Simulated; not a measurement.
# U2C2, a composed functional: a self-consistent calculation at fixed positions

Program: an electronic-structure code (development build), plane waves with its own PAW datasets. The cell matches entry 9008756 of the Crystallography Open Database, at 1.011 times its volume per atom.

## Input

Lengths are in Å, energies in eV and positions fractional. Keys for the starting density, mixing and convergence are left out.

```yaml
crystal:
  lattice:
    - [2.488463, 2.488463, 4.976926]
    - [-2.488463, 2.488463, 0.0]
    - [2.488463, 2.488463, 0.0]
  atoms:
    - { symbol: U, position: [0.0, 0.0, 0.0] }
    - { symbol: U, position: [0.5, 0.5, 0.0] }
    - { symbol: C, position: [0.0, 0.5, 0.5] }
    - { symbol: C, position: [0.5, 0.0, 0.5] }
kpoints:
  mp_grid: { grid: [4, 5, 6], shift: [0.5, 0.5, 0.5] }
magnetization:
  spin_polarized: false
scf:
  occupations: { method: fermi_dirac }
hamiltonian:
  pseudopotentials: { kind: paw }
  xc: { exchange: { slater: 0.28, rpbe: 0.72 }, correlation: vwn5 }
basis:
  ecutwfc: 420
```

## Result

- Free energy: -28662.4568 eV per cell, -7165.6142 eV per atom (its zero depends on the PAW datasets)
- Energy extrapolated to zero smearing: -28662.3234 eV per cell
- Valence electrons: 36
- k-points at the start of the run: 36
- Spin: not polarised

Electrons near each atom are the smooth valence density's integral over a sphere (radii in Å: U 1.40, C 1.06). The spheres may overlap, only waves up to 11 Å⁻¹ are summed, and the values aren't ionic charges.

| Atom | Electrons |
|---|---|
| U 1 | 11.02 |
| U 2 | 11.02 |
| C 3 | 3.87 |
| C 4 | 3.87 |

Long-wave Fourier components of the smooth valence density, as the integral over the cell of the density times exp(-iG·r), in electrons:

| h k l | d, Å | Re | Im |
|---|---|---|---|
| 0 0 1 | 2.873 | 5.35 | 0.00 |
| 1 1 0 | 2.873 | 5.35 | 0.00 |
| 1 -1 0 | 2.873 | 5.35 | 0.00 |
| 2 0 1 | 2.873 | 5.35 | 0.00 |
| 1 1 1 | 2.489 | 11.2 | 0.00 |
| 1 -1 1 | 2.489 | 11.2 | 0.00 |
| 2 0 0 | 2.489 | 11.2 | 0.00 |
| 0 2 0 | 1.760 | 3.81 | 0.00 |
| 1 1 -1 | 1.760 | 3.81 | 0.00 |
| 1 -1 -1 | 1.760 | 3.81 | 0.00 |
| 2 0 2 | 1.760 | 3.81 | 0.00 |
| 3 1 1 | 1.760 | 3.81 | 0.00 |
| 3 -1 1 | 1.760 | 3.81 | 0.00 |
| 0 2 1 | 1.501 | -0.38 | 0.00 |

This state isn't known to be the ground state.
